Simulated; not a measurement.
# Si2Ir2La, a composed functional: a self-consistent calculation at fixed positions

Program: an electronic-structure code (development build), plane waves with its own PAW datasets. The cell matches entry 1539359 of the Crystallography Open Database, at 1.007 times its volume per atom.

## Input

Lengths are in Å, energies in eV and positions fractional. Keys for the starting density, mixing and convergence are left out.

```yaml
crystal:
  lattice:
    - [0.0, 4.103308, 0.0]
    - [4.103308, 0.0, 0.0]
    - [2.051654, 2.051654, -5.13565]
  atoms:
    - { symbol: Si, position: [0.373, 0.373, 0.254] }
    - { symbol: Si, position: [0.627, 0.627, 0.746] }
    - { symbol: Ir, position: [0.75, 0.25, 0.5] }
    - { symbol: Ir, position: [0.25, 0.75, 0.5] }
    - { symbol: La, position: [0.0, 0.0, 0.0] }
kpoints:
  mp_grid: { grid: [5, 5, 4], shift: [0.0, 0.0, 0.0] }
magnetization:
  spin_polarized: false
scf:
  occupations: { method: tetrahedron }
  lower_state_search: "off"
hamiltonian:
  pseudopotentials: { kind: paw }
  xc: { exchange: rpbe, correlation: lda }
basis:
  ecutwfc: 420
```

## Result

- Free energy: -31711.9601 eV per cell, -6342.3920 eV per atom (its zero depends on the PAW datasets)
- Valence electrons: 53
- k-points at the start of the run: 33
- Spin: not polarised

Electrons near each atom are the smooth valence density's integral over a sphere (radii in Å: Si 1.40, Ir 1.40, La 1.40). The spheres may overlap, only waves up to 11 Å⁻¹ are summed, and the values aren't ionic charges.

| Atom | Electrons |
|---|---|
| Si 1 | 4.01 |
| Si 2 | 4.01 |
| Ir 3 | 16.30 |
| Ir 4 | 16.30 |
| La 5 | 8.32 |

Long-wave Fourier components of the smooth valence density, as its integral over the cell times exp(-iG·r), in electrons:

| h k l | d, Å | Re | Im |
|---|---|---|---|
| 0 0 1 | 5.136 | -20.7 | 0.00 |
| 0 1 0 | 3.811 | 3.11 | 0.00 |
| 0 1 1 | 3.811 | 3.11 | 0.00 |
| 1 0 0 | 3.811 | 3.11 | 0.00 |
| 1 0 1 | 3.811 | 3.11 | 0.00 |
| 1 1 1 | 2.901 | -13.6 | 0.00 |
| 1 -1 0 | 2.901 | -13.6 | 0.00 |
| 0 1 2 | 2.629 | 4.17 | 0.00 |
| 0 1 -1 | 2.629 | 4.17 | 0.00 |
| 1 0 2 | 2.629 | 4.17 | 0.00 |
| 1 0 -1 | 2.629 | 4.17 | 0.00 |
| 0 0 2 | 2.568 | 18.2 | 0.00 |
| 1 1 0 | 2.526 | 19.2 | 0.00 |
| 1 1 2 | 2.526 | 19.2 | 0.00 |

This state isn't known to be the ground state.
